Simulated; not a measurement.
# ScP, HSE06: a self-consistent calculation at fixed positions

Program: an electronic-structure code (development build), plane waves with its own PAW datasets. The cell is a known structure type with other elements put in, then strained and with its atoms displaced. It was generated, and needn't be a real material.

## Input

Lengths are in Å, energies in eV and positions fractional. Keys for the starting density, mixing and convergence are left out.

```yaml
crystal:
  lattice:
    - [0.112184, 2.752032, 2.87885]
    - [2.763211, 0.182104, 2.80893]
    - [2.878534, 2.797437, 0.06678]
  atoms:
    - { symbol: Sc, position: [0.953637, 0.055727, 0.051249] }
    - { symbol: P, position: [0.487417, 0.502212, 0.485264] }
kpoints:
  mp_grid: { grid: [4, 4, 3], shift: [0, 0, 0] }
magnetization:
  spin_polarized: false
scf:
  occupations: { method: fermi_dirac, width: 0.0116 }
hamiltonian:
  pseudopotentials: { kind: paw }
  xc: hse06
basis:
  ecutwfc: 420
```

## Result

The hybrid ran on the mesh above. Its free energy and density were then corrected to a 6×6×6 mesh, by adding the change that a PBE run showed between the two meshes.

- Free energy: -2894.9824 eV per cell, -1447.4912 eV per atom (its zero depends on the PAW datasets)
- Valence electrons: 16
- k-points at the start of the run: 26
- Spin: not polarised

Electrons near each atom are the smooth valence density's integral over a sphere (radii in Å: Sc 1.40, P 1.39). The spheres may overlap, only waves up to 11 Å⁻¹ are summed, and the values aren't ionic charges.

| Atom | Electrons |
|---|---|
| Sc 1 | 9.45 |
| P 2 | 4.66 |

Long-wave Fourier components of the smooth valence density, as the integral over the cell of the density times exp(-iG·r), in electrons:

| h k l | d, Å | Re | Im |
|---|---|---|---|
| 1 1 1 | 3.318 | 4.00 | -2.93 |
| 0 0 1 | 3.212 | 4.11 | -2.34 |
| 1 0 0 | 3.137 | 4.15 | 1.71 |
| 0 1 0 | 3.032 | 4.02 | -2.16 |
| 1 1 0 | 2.808 | 7.46 | -0.24 |
| 0 1 1 | 2.757 | 5.96 | -3.44 |
| 1 0 1 | 2.674 | 6.92 | 0.07 |
| 1 1 2 | 2.005 | 3.33 | -2.52 |
| 2 1 1 | 1.987 | 4.26 | -0.29 |
| 1 0 -1 | 1.972 | 3.48 | 2.26 |
| 1 2 1 | 1.963 | 3.18 | -2.59 |
| 0 1 -1 | 1.890 | 3.88 | -0.13 |
| 1 -1 0 | 1.844 | 2.92 | 2.14 |
| 2 2 1 | 1.719 | 3.01 | -1.42 |

This state isn't known to be the ground state.
